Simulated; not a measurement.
# Te2Li2Sn8, PBE: a self-consistent calculation at fixed positions

Program: an electronic-structure code (development build), plane waves with its own PAW datasets. The cell is a known structure type with other elements put in, then strained and with its atoms displaced. It was generated, and needn't be a real material.

## Input

Lengths are in Å, energies in eV and positions fractional. Keys for the starting density, mixing and convergence are left out.

```yaml
crystal:
  lattice:
    - [-0.008609, 6.828169, -0.022003]
    - [6.82136, -0.008609, -0.058238]
    - [3.456502, 3.428719, -5.926096]
  atoms:
    - { symbol: Te, position: [0.21588, 0.251664, 0.525714] }
    - { symbol: Te, position: [0.711097, 0.750489, 0.496748] }
    - { symbol: Li, position: [0.070802, 0.98833, 0.986322] }
    - { symbol: Li, position: [0.483662, 0.521863, 0.001246] }
    - { symbol: Sn, position: [0.662704, 0.526899, 0.242342] }
    - { symbol: Sn, position: [0.536951, 0.062715, 0.234509] }
    - { symbol: Sn, position: [0.026925, 0.280614, 0.239315] }
    - { symbol: Sn, position: [0.222904, 0.685879, 0.304128] }
    - { symbol: Sn, position: [0.740642, 0.294143, 0.782348] }
    - { symbol: Sn, position: [0.953901, 0.821712, 0.719189] }
    - { symbol: Sn, position: [0.485378, 0.987061, 0.688158] }
    - { symbol: Sn, position: [0.249707, 0.461411, 0.719325] }
kpoints:
  mp_grid: { grid: [3, 3, 3], shift: [0.0, 0.0, 0.0] }
magnetization:
  spin_polarized: false
scf:
  occupations: { method: fermi_dirac }
  lower_state_search: "off"
hamiltonian:
  pseudopotentials: { kind: paw }
  xc: pbe
basis:
  ecutwfc: 420
```

## Result

- Free energy: -62557.5130 eV per cell, -5213.1261 eV per atom (its zero depends on the PAW datasets)
- Energy extrapolated to zero smearing: -62557.4025 eV per cell
- Valence electrons: 150
- k-points at the start of the run: 14
- Spin: not polarised

Electrons near each atom are the smooth valence density's integral over a sphere (radii in Å: Te 1.40, Li 1.40, Sn 1.40). The spheres may overlap, only waves up to 11 Å⁻¹ are summed, and the values aren't ionic charges.

| Atom | Electrons |
|---|---|
| Te 1 | 14.48 |
| Te 2 | 14.23 |
| Li 3 | 2.71 |
| Li 4 | 2.88 |
| Sn 5 | 12.33 |
| Sn 6 | 12.35 |
| Sn 7 | 12.21 |
| Sn 8 | 12.35 |
| Sn 9 | 12.31 |
| Sn 10 | 12.26 |
| Sn 11 | 12.32 |
| Sn 12 | 12.41 |

Long-wave Fourier components of the smooth valence density, as its integral over the cell times exp(-iG·r), in electrons:

| h k l | d, Å | Re | Im |
|---|---|---|---|
| 0 1 1 | 5.946 | -0.76 | 0.56 |
| 1 0 1 | 5.923 | 1.03 | 12.0 |
| 1 0 0 | 5.890 | -5.81 | 0.04 |
| 0 0 1 | 5.885 | -30.0 | 1.29 |
| 0 1 0 | 5.858 | -5.54 | -5.35 |
| 1 -1 0 | 4.832 | 2.82 | 7.55 |
| 1 1 1 | 4.819 | 6.25 | -3.83 |
| 1 1 2 | 3.759 | -15.0 | 8.96 |
| 1 -1 -1 | 3.748 | -18.6 | -11.9 |
| 1 -1 1 | 3.721 | -11.2 | -2.64 |
| 1 1 0 | 3.699 | -17.8 | 2.25 |
| 0 1 2 | 3.426 | 0.88 | -0.65 |
| 2 0 1 | 3.414 | -1.71 | -1.47 |
| 1 0 2 | 3.411 | -2.01 | 0.76 |

This state isn't known to be the ground state.
